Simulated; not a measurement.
# Pb7, a composed functional: a self-consistent calculation at fixed positions

Program: an electronic-structure code (development build), plane waves with its own PAW datasets. The cell is a crystal's, with a point defect. It was generated, and needn't be a real material.

## Input

Lengths are in Å, energies in eV and positions fractional. Keys for the starting density, mixing and convergence are left out.

```yaml
crystal:
  lattice:
    - [0.122981, 5.060956, 5.257013]
    - [7.589064, 0.190521, 2.622457]
    - [5.035095, 0.038039, -5.172071]
  atoms:
    - { symbol: Pb, position: [0.01562, 0.992092, 0.011858] }
    - { symbol: Pb, position: [0.501841, 0.998569, 0.005546] }
    - { symbol: Pb, position: [0.995219, 0.001688, 0.500531] }
    - { symbol: Pb, position: [0.499161, 0.005241, 0.502608] }
    - { symbol: Pb, position: [0.500757, 0.492796, 0.251735] }
    - { symbol: Pb, position: [0.997286, 0.504115, 0.745314] }
    - { symbol: Pb, position: [0.492976, 0.494503, 0.742141] }
kpoints:
  mp_grid: { grid: [4, 3, 4], shift: [0.5, 0.0, 0.0] }
magnetization:
  spin_polarized: false
scf:
  occupations: { method: fermi_dirac }
  lower_state_search: "off"
hamiltonian:
  pseudopotentials: { kind: paw }
  xc: { exchange: { b88: 0.58, rpw86: 0.42 }, correlation: pbesol }
basis:
  ecutwfc: 420
```

## Result

- Free energy: -83884.0008 eV per cell, -11983.4287 eV per atom (its zero depends on the PAW datasets)
- Energy extrapolated to zero smearing: -83883.9256 eV per cell
- Valence electrons: 98
- k-points at the start of the run: 24
- Spin: not polarised

Electrons near each atom are the smooth valence density's integral over a sphere (radii in Å: Pb 1.40). The spheres may overlap, only waves up to 11 Å⁻¹ are summed, and the values aren't ionic charges.

| Atom | Electrons |
|---|---|
| Pb 1 | 11.94 |
| Pb 2 | 11.92 |
| Pb 3 | 11.94 |
| Pb 4 | 11.92 |
| Pb 5 | 11.94 |
| Pb 6 | 11.93 |
| Pb 7 | 11.93 |

Long-wave Fourier components of the smooth valence density, as its integral over the cell times exp(-iG·r), in electrons:

| h k l | d, Å | Re | Im |
|---|---|---|---|
| 1 0 -1 | 6.229 | -0.01 | -12.5 |
| 0 1 1 | 6.145 | 0.63 | -11.5 |
| 1 1 0 | 6.010 | 11.6 | 1.50 |
| 0 1 0 | 5.741 | 11.4 | -0.45 |
| 1 0 0 | 4.990 | -10.8 | -0.91 |
| 0 0 1 | 4.636 | -0.96 | 9.44 |
| 1 -1 -1 | 4.539 | -0.18 | 9.48 |
| 1 1 -1 | 3.963 | 0.16 | 9.04 |
| 0 2 1 | 3.860 | -0.12 | 10.3 |
| 1 2 0 | 3.630 | -8.70 | -1.50 |
| 1 -1 -2 | 3.608 | -8.71 | 0.26 |
| 2 1 -1 | 3.526 | -0.05 | 7.78 |
| 1 2 1 | 3.480 | 0.74 | 7.55 |
| 1 1 1 | 3.435 | -0.72 | -9.75 |

This state isn't known to be the ground state.
